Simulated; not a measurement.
# Ru2AlNbMgK2H4, r2SCAN: a self-consistent calculation at fixed positions

Program: an electronic-structure code (development build), plane waves with its own PAW datasets. The cell is a stack of two films. It was generated, and needn't be a real material.

## Input

Lengths are in Å, energies in eV and positions fractional. Keys for the starting density, mixing and convergence are left out.

```yaml
crystal:
  lattice:
    - [4.320276, -0.016504, 0.014444]
    - [-0.016504, 4.358679, 0.001335]
    - [0.033299, 0.003077, 9.941311]
  atoms:
    - { symbol: Ru, position: [0.393778, 0.062944, 0.083025] }
    - { symbol: Ru, position: [0.888087, 0.53271, 0.082601] }
    - { symbol: Al, position: [0.908508, 0.038485, 0.250023] }
    - { symbol: Nb, position: [0.387948, 0.54096, 0.256296] }
    - { symbol: Mg, position: [0.887458, 0.833443, 0.901112] }
    - { symbol: K, position: [0.856867, 0.809047, 0.439766] }
    - { symbol: K, position: [0.381977, 0.277414, 0.705298] }
    - { symbol: H, position: [0.870778, 0.805456, 0.697126] }
    - { symbol: H, position: [0.376799, 0.330127, 0.441057] }
    - { symbol: H, position: [0.371501, 0.804826, 0.893403] }
    - { symbol: H, position: [0.855256, 0.319867, 0.90447] }
kpoints:
  mp_grid: { grid: [4, 4, 2], shift: [0.5, 0.0, 0.5] }
magnetization:
  spin_polarized: false
scf:
  occupations: { method: fermi_dirac }
  lower_state_search: "off"
hamiltonian:
  pseudopotentials: { kind: paw }
  xc: r2scan
basis:
  ecutwfc: 500
```

## Result

- Free energy: -21956.1624 eV per cell, -1996.0148 eV per atom (its zero depends on the PAW datasets)
- Energy extrapolated to zero smearing: -21956.0873 eV per cell
- Valence electrons: 80
- k-points at the start of the run: 16
- Spin: not polarised

Electrons near each atom are the smooth valence density's integral over a sphere (radii in Å: Ru 1.40, Al 1.40, Nb 1.40, Mg 1.40, K 1.40, H 0.66). The spheres may overlap, only waves up to 11 Å⁻¹ are summed, and the values aren't ionic charges.

| Atom | Electrons |
|---|---|
| Ru 1 | 14.94 |
| Ru 2 | 15.14 |
| Al 3 | 2.36 |
| Nb 4 | 11.21 |
| Mg 5 | 9.27 |
| K 6 | 8.08 |
| K 7 | 7.83 |
| H 8 | 0.63 |
| H 9 | 0.62 |
| H 10 | 0.61 |
| H 11 | 0.62 |

Long-wave Fourier components of the smooth valence density, as its integral over the cell times exp(-iG·r), in electrons:

| h k l | d, Å | Re | Im |
|---|---|---|---|
| 0 0 1 | 9.941 | 24.1 | -17.7 |
| 0 0 2 | 4.971 | 3.97 | -11.2 |
| 0 1 0 | 4.359 | -3.23 | 6.63 |
| 1 0 0 | 4.320 | -0.77 | 1.19 |
| 0 1 1 | 3.993 | 5.03 | 9.01 |
| 0 1 -1 | 3.991 | -2.22 | -7.94 |
| 1 0 1 | 3.972 | 0.11 | 6.05 |
| 1 0 -1 | 3.953 | 5.90 | -2.40 |
| 0 0 3 | 3.314 | 0.44 | -14.0 |
| 0 1 2 | 3.278 | -4.26 | 11.2 |
| 0 1 -2 | 3.276 | 21.9 | 1.68 |
| 1 0 2 | 3.272 | 3.75 | 20.1 |
| 1 0 -2 | 3.250 | 19.6 | 2.79 |
| 1 -1 0 | 3.080 | 9.31 | -17.6 |

This state isn't known to be the ground state.
